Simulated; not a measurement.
# Bi4U2, a composed functional: a self-consistent calculation at fixed positions

Program: an electronic-structure code (development build), plane waves with its own PAW datasets. The cell matches entry 9008334 of the Crystallography Open Database, at 1.041 times its volume per atom.

## Input

Lengths are in Å, energies in eV and positions fractional. Keys for the starting density, mixing and convergence are left out.

```yaml
crystal:
  lattice:
    - [4.50524317, 0.0, 0.0]
    - [0.0, 4.50524317, 0.0]
    - [0.0, 0.0, 9.02873029]
  atoms:
    - { symbol: Bi, position: [0.0, 0.0, 0.0] }
    - { symbol: Bi, position: [0.5, 0.5, 0.0] }
    - { symbol: Bi, position: [0.5, 0.0, 0.643] }
    - { symbol: Bi, position: [0.0, 0.5, 0.357] }
    - { symbol: U, position: [0.5, 0.0, 0.28] }
    - { symbol: U, position: [0.0, 0.5, 0.72] }
kpoints:
  mp_grid: { grid: [4, 4, 2], shift: [0.0, 0.0, 0.0] }
magnetization:
  spin_polarized: false
scf:
  occupations: { method: fermi_dirac, width: 0.0659 }
  lower_state_search: "off"
hamiltonian:
  pseudopotentials: { kind: paw }
  xc: { exchange: { rpbe: 0.51, rpw86: 0.49 }, correlation: lyp }
basis:
  ecutwfc: 420
```

## Result

- Free energy: -77979.8730 eV per cell, -12996.6455 eV per atom (its zero depends on the PAW datasets)
- Energy extrapolated to zero smearing: -77979.6727 eV per cell
- Valence electrons: 88
- k-points at the start of the run: 12
- Spin: not polarised

Electrons near each atom are the smooth valence density's integral over a sphere (radii in Å: Bi 1.40, U 1.40). The spheres may overlap, only waves up to 11 Å⁻¹ are summed, and the values aren't ionic charges.

| Atom | Electrons |
|---|---|
| Bi 1 | 12.97 |
| Bi 2 | 12.97 |
| Bi 3 | 13.04 |
| Bi 4 | 13.04 |
| U 5 | 10.84 |
| U 6 | 10.84 |

Long-wave Fourier components of the smooth valence density, as the integral over the cell of the density times exp(-iG·r), in electrons:

| h k l | d, Å | Re | Im |
|---|---|---|---|
| 0 0 1 | 9.029 | 5.72 | 0.00 |
| 0 0 2 | 4.514 | 0.46 | 0.00 |
| 0 1 1 | 4.031 | 0.00 | 0.40 |
| 0 1 -1 | 4.031 | 0.00 | -0.40 |
| 1 0 1 | 4.031 | 0.00 | -0.40 |
| 1 0 -1 | 4.031 | 0.00 | 0.40 |
| 0 1 2 | 3.189 | 0.00 | -12.2 |
| 0 1 -2 | 3.189 | 0.00 | 12.2 |
| 1 0 2 | 3.189 | 0.00 | 12.2 |
| 1 0 -2 | 3.189 | 0.00 | -12.2 |
| 1 1 0 | 3.186 | -11.9 | 0.00 |
| 1 -1 0 | 3.186 | -11.9 | 0.00 |
| 0 0 3 | 3.010 | 36.0 | 0.00 |
| 1 1 1 | 3.004 | 27.8 | 0.00 |

This state isn't known to be the ground state.
